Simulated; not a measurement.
# Li4O6La2, a composed functional: a self-consistent calculation at fixed positions

Program: an electronic-structure code (development build), plane waves with its own PAW datasets. The cell is a known structure type with other elements put in, then strained and with its atoms displaced. It was generated, and needn't be a real material.

## Input

Lengths are in Å, energies in eV and positions fractional. Keys for the starting density, mixing and convergence are left out.

```yaml
crystal:
  lattice:
    - [2.912111, 4.840832, -0.002434]
    - [2.904247, -4.836122, -0.003566]
    - [2.233452, 0.001177, -5.36832]
  atoms:
    - { symbol: Li, position: [0.728872, 0.251707, 0.755705] }
    - { symbol: Li, position: [0.259395, 0.739953, 0.246808] }
    - { symbol: O, position: [0.496583, 0.986979, 0.489432] }
    - { symbol: O, position: [0.001928, 0.499606, 0.988296] }
    - { symbol: La, position: [0.083545, 0.900621, 0.747239] }
    - { symbol: La, position: [0.914931, 0.099325, 0.246127] }
    - { symbol: O, position: [0.833165, 0.673394, 0.521775] }
    - { symbol: O, position: [0.351525, 0.173807, 0.969151] }
    - { symbol: O, position: [0.154355, 0.334168, 0.465677] }
    - { symbol: O, position: [0.684481, 0.828803, 0.011193] }
    - { symbol: Li, position: [0.430085, 0.592331, 0.736148] }
    - { symbol: Li, position: [0.596642, 0.432672, 0.251064] }
kpoints:
  mp_grid: { grid: [4, 4, 4], shift: [0.5, 0.5, 0.5] }
magnetization:
  spin_polarized: false
scf:
  occupations: { method: methfessel_paxton, width: 0.2169 }
  lower_state_search: "off"
hamiltonian:
  pseudopotentials: { kind: paw }
  xc: { exchange: r2scan, correlation: pbesol }
basis:
  ecutwfc: 500
```

## Result

- Free energy: -16802.1370 eV per cell, -1400.1781 eV per atom (its zero depends on the PAW datasets)
- Energy extrapolated to zero smearing: -16802.1278 eV per cell
- Valence electrons: 70
- k-points at the start of the run: 32
- Spin: not polarised

Electrons near each atom are the smooth valence density's integral over a sphere (radii in Å: Li 1.40, O 0.95, La 1.40). The spheres may overlap, only waves up to 11 Å⁻¹ are summed, and the values aren't ionic charges.

| Atom | Electrons |
|---|---|
| Li 1 | 2.81 |
| Li 2 | 2.73 |
| O 3 | 5.69 |
| O 4 | 5.72 |
| La 5 | 8.53 |
| La 6 | 8.54 |
| O 7 | 5.66 |
| O 8 | 5.61 |
| O 9 | 5.65 |
| O 10 | 5.65 |
| Li 11 | 2.77 |
| Li 12 | 2.72 |

Long-wave Fourier components of the smooth valence density, as its integral over the cell times exp(-iG·r), in electrons:

| h k l | d, Å | Re | Im |
|---|---|---|---|
| 0 0 1 | 5.366 | 0.03 | 0.29 |
| 1 -1 0 | 4.838 | 3.73 | 0.10 |
| 1 0 0 | 4.697 | 7.98 | 1.03 |
| 0 1 0 | 4.691 | 6.90 | 0.83 |
| 1 0 1 | 4.330 | 3.90 | 0.38 |
| 0 1 1 | 4.326 | -6.01 | -0.84 |
| 1 -1 -1 | 3.594 | -9.24 | -1.06 |
| 1 -1 1 | 3.593 | 9.81 | -0.77 |
| 1 0 -1 | 3.060 | -2.04 | 0.84 |
| 0 1 -1 | 3.058 | 2.91 | -0.82 |
| 1 1 1 | 2.886 | -1.28 | 1.49 |
| 2 -1 0 | 2.767 | 0.12 | 2.75 |
| 1 0 2 | 2.765 | 1.65 | 0.43 |
| 0 1 2 | 2.764 | 2.37 | 0.67 |

This state isn't known to be the ground state.
